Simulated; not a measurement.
# I4Ni2, r2SCAN: a self-consistent calculation at fixed positions

Program: an electronic-structure code (development build), plane waves with its own PAW datasets. The cell is disordered. It was generated, and needn't be a real material.

## Input

Lengths are in Å, energies in eV and positions fractional. Keys for the starting density, mixing and convergence are left out.

```yaml
crystal:
  lattice:
    - [6.371956, 0.88195, -0.21013]
    - [0.383317, 5.929041, -0.428816]
    - [-0.771217, -0.390205, 5.591094]
  atoms:
    - { symbol: I, position: [0.608042, 0.97861, 0.096874] }
    - { symbol: I, position: [0.159413, 0.828971, 0.798554] }
    - { symbol: Ni, position: [0.412447, 0.517085, 0.277306] }
    - { symbol: Ni, position: [0.330551, 0.305874, 0.737283] }
    - { symbol: I, position: [0.108617, 0.017398, 0.307992] }
    - { symbol: I, position: [0.911596, 0.546868, 0.338936] }
kpoints:
  mp_grid: { grid: [3, 3, 3], shift: [0.5, 0.5, 0.0] }
magnetization:
  spin_polarized: false
scf:
  occupations: { method: fermi_dirac, width: 0.0309 }
  lower_state_search: "off"
hamiltonian:
  pseudopotentials: { kind: paw }
  xc: r2scan
basis:
  ecutwfc: 500
```

## Result

- Free energy: -41795.5649 eV per cell, -6965.9275 eV per atom (its zero depends on the PAW datasets)
- Energy extrapolated to zero smearing: -41795.5505 eV per cell
- Valence electrons: 104
- k-points at the start of the run: 14
- Spin: not polarised

Electrons near each atom are the smooth valence density's integral over a sphere (radii in Å: I 1.40, Ni 1.38). The spheres may overlap, only waves up to 11 Å⁻¹ are summed, and the values aren't ionic charges.

| Atom | Electrons |
|---|---|
| I 1 | 15.03 |
| I 2 | 14.99 |
| Ni 3 | 16.85 |
| Ni 4 | 16.90 |
| I 5 | 15.03 |
| I 6 | 15.02 |

Long-wave Fourier components of the smooth valence density, as its integral over the cell times exp(-iG·r), in electrons:

| h k l | d, Å | Re | Im |
|---|---|---|---|
| 1 0 0 | 6.230 | -1.88 | -27.8 |
| 0 1 0 | 5.793 | -0.31 | 3.54 |
| 0 0 1 | 5.530 | -0.72 | -19.8 |
| 1 1 0 | 4.687 | 2.13 | 13.7 |
| 1 0 -1 | 4.487 | -31.8 | 6.00 |
| 0 1 -1 | 4.257 | 9.08 | -2.69 |
| 1 1 -1 | 4.012 | 9.85 | 11.9 |
| 1 -1 0 | 3.905 | 14.6 | -10.6 |
| 1 0 1 | 3.856 | 5.81 | 4.39 |
| 0 1 1 | 3.785 | 24.2 | 10.7 |
| 1 1 1 | 3.256 | -14.7 | 2.73 |
| 1 -1 -1 | 3.214 | -21.7 | 8.80 |
| 1 -1 1 | 3.166 | 1.65 | 8.35 |
| 2 0 0 | 3.115 | 3.46 | 3.71 |

This state isn't known to be the ground state.
